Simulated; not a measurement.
# O12Pb3Te2Mg2, PBE: a self-consistent calculation at fixed positions

Program: an electronic-structure code (development build), plane waves with its own PAW datasets. The cell is a crystal's, with a point defect. It was generated, and needn't be a real material.

## Input

Lengths are in Å, energies in eV and positions fractional. Keys for the starting density, mixing and convergence are left out.

```yaml
crystal:
  lattice:
    - [-4.026398, 7.958813, 4.004761]
    - [3.961677, -0.011129, 3.962298]
    - [3.980943, 3.971876, -0.030395]
  atoms:
    - { symbol: O, position: [0.389855, 0.640052, 0.229391] }
    - { symbol: O, position: [0.885896, 0.153852, 0.238231] }
    - { symbol: O, position: [0.096624, 0.856112, 0.29086] }
    - { symbol: O, position: [0.64714, 0.363943, 0.281854] }
    - { symbol: O, position: [0.132983, 0.893209, 0.685046] }
    - { symbol: O, position: [0.636341, 0.353303, 0.76479] }
    - { symbol: O, position: [0.360066, 0.593548, 0.756985] }
    - { symbol: O, position: [0.87419, 0.130323, 0.723962] }
    - { symbol: O, position: [0.138243, 0.350611, 0.73722] }
    - { symbol: O, position: [0.617561, 0.857825, 0.736629] }
    - { symbol: O, position: [0.364777, 0.116416, 0.25462] }
    - { symbol: O, position: [0.856096, 0.599272, 0.277399] }
    - { symbol: Pb, position: [0.098073, 0.391124, 0.252059] }
    - { symbol: Pb, position: [0.627723, 0.900445, 0.25939] }
    - { symbol: Pb, position: [0.376224, 0.119692, 0.785981] }
    - { symbol: Te, position: [0.250724, 0.721914, 0.514833] }
    - { symbol: Te, position: [0.734287, 0.220354, 0.511571] }
    - { symbol: Mg, position: [0.995164, 0.989163, 0.004721] }
    - { symbol: Mg, position: [0.489366, 0.461307, 0.008333] }
kpoints:
  mp_grid: { grid: [2, 4, 4], shift: [0.0, 0.5, 0.0] }
magnetization:
  spin_polarized: false
scf:
  occupations: { method: gaussian, width: 0.0109 }
  lower_state_search: "off"
hamiltonian:
  pseudopotentials: { kind: paw }
  xc: pbe
total_charge: -1
basis:
  ecutwfc: 420
```

## Result

- Free energy: -60317.7759 eV per cell, -3174.6198 eV per atom (its zero depends on the PAW datasets)
- Energy extrapolated to zero smearing: -60317.7755 eV per cell
- Valence electrons: 167
- k-points at the start of the run: 16
- Spin: not polarised

Electrons near each atom are the smooth valence density's integral over a sphere (radii in Å: O 0.95, Pb 1.40, Te 1.40, Mg 1.40). The spheres may overlap, only waves up to 11 Å⁻¹ are summed, and the values aren't ionic charges.

| Atom | Electrons |
|---|---|
| O 1 | 5.68 |
| O 2 | 5.67 |
| O 3 | 5.60 |
| O 4 | 6.02 |
| O 5 | 5.74 |
| O 6 | 5.73 |
| O 7 | 5.82 |
| O 8 | 5.66 |
| O 9 | 5.73 |
| O 10 | 5.74 |
| O 11 | 5.73 |
| O 12 | 5.64 |
| Pb 13 | 11.82 |
| Pb 14 | 11.82 |
| Pb 15 | 11.84 |
| Te 16 | 15.21 |
| Te 17 | 16.03 |
| Mg 18 | 9.69 |
| Mg 19 | 9.92 |

Long-wave Fourier components of the smooth valence density, as its integral over the cell times exp(-iG·r), in electrons:

| h k l | d, Å | Re | Im |
|---|---|---|---|
| 1 0 0 | 9.245 | -8.10 | -6.70 |
| 1 0 1 | 4.804 | 6.94 | -11.5 |
| 0 1 0 | 4.796 | 7.70 | -11.6 |
| 0 1 1 | 4.786 | 6.52 | 3.25 |
| 2 0 0 | 4.622 | -6.78 | -9.96 |
| 0 0 1 | 4.619 | -11.5 | -9.27 |
| 1 -1 0 | 4.590 | -12.4 | 11.1 |
| 1 1 1 | 4.573 | -12.3 | 9.30 |
| 1 1 0 | 3.988 | 29.0 | 5.57 |
| 1 -1 -1 | 3.987 | 30.7 | -6.43 |
| 2 0 1 | 3.978 | 31.3 | 2.54 |
| 1 0 -1 | 3.681 | -12.7 | 6.54 |
| 2 -1 0 | 3.655 | -3.10 | 3.20 |
| 2 1 1 | 3.642 | -4.86 | 8.56 |

This state isn't known to be the ground state.
